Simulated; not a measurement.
# Se4C2Tl2, a composed functional: a self-consistent calculation at fixed positions

Program: an electronic-structure code (development build), plane waves with its own PAW datasets. The cell is a known structure type with other elements put in, at an estimated volume. It was generated, and needn't be a real material.

## Input

Lengths are in Å, energies in eV and positions fractional. Keys for the starting density, mixing and convergence are left out.

```yaml
crystal:
  lattice:
    - [1.724578, 2.987053, 0.0]
    - [-1.724578, 2.987053, 0.0]
    - [0.0, 0.0, 15.247334]
  atoms:
    - { symbol: Se, position: [0.3333, 0.3334, 0.141] }
    - { symbol: Se, position: [0.6666, 0.6667, 0.641] }
    - { symbol: Se, position: [0.3333, 0.3334, 0.359] }
    - { symbol: Se, position: [0.6667, 0.6667, 0.859] }
    - { symbol: C, position: [0.0, 0.0, 0.25] }
    - { symbol: C, position: [0.0, 0.0, 0.75] }
    - { symbol: Tl, position: [0.0, 0.0, 0.0] }
    - { symbol: Tl, position: [0.0, 0.0, 0.5] }
kpoints:
  mp_grid: { grid: [4, 4, 1], shift: [0, 0, 0] }
magnetization:
  spin_polarized: false
scf:
  occupations: { method: fermi_dirac, width: 0.1111 }
hamiltonian:
  pseudopotentials: { kind: paw }
  xc:
    exchange: pbe
    correlation: pbe
    exx: [{ coeff: 0.235, omega: 0.706 }, { coeff: 0.036 }]
basis:
  ecutwfc: 420
```

## Result

The hybrid ran on the mesh above. Its free energy and density were then corrected to a 6×6×2 mesh, by adding the change that a PBE run showed between the two meshes.

- Free energy: -45265.0498 eV per cell, -5658.1312 eV per atom (its zero depends on the PAW datasets)
- Valence electrons: 98
- k-points at the start of the run: 7
- Spin: not polarised

Electrons near each atom are the smooth valence density's integral over a sphere (radii in Å: Se 1.40, C 1.06, Tl 1.40). The spheres may overlap, only waves up to 11 Å⁻¹ are summed, and the values aren't ionic charges.

| Atom | Electrons |
|---|---|
| Se 1 | 14.77 |
| Se 2 | 14.77 |
| Se 3 | 14.77 |
| Se 4 | 14.77 |
| C 5 | 3.00 |
| C 6 | 3.00 |
| Tl 7 | 11.29 |
| Tl 8 | 11.29 |

Long-wave Fourier components of the smooth valence density, as its integral over the cell times exp(-iG·r), in electrons:

| h k l | d, Å | Re | Im |
|---|---|---|---|
| 0 0 2 | 7.624 | 3.92 | 0.00 |
| 0 0 4 | 3.812 | -23.1 | 0.00 |
| 0 1 0 | 2.987 | -3.51 | 0.01 |
| 1 1 0 | 2.987 | -3.51 | 0.00 |
| 1 0 0 | 2.987 | -3.51 | 0.00 |
| 0 1 1 | 2.931 | -28.5 | 0.01 |
| 0 1 -1 | 2.931 | 28.5 | -0.01 |
| 1 1 1 | 2.931 | 28.5 | 0.00 |
| 1 1 -1 | 2.931 | -28.5 | 0.01 |
| 1 0 1 | 2.931 | -28.5 | 0.00 |
| 1 0 -1 | 2.931 | 28.5 | 0.01 |
| 0 1 2 | 2.781 | 12.9 | 0.00 |
| 0 1 -2 | 2.781 | 12.9 | 0.00 |
| 1 1 2 | 2.781 | 12.9 | -0.01 |

This state isn't known to be the ground state.
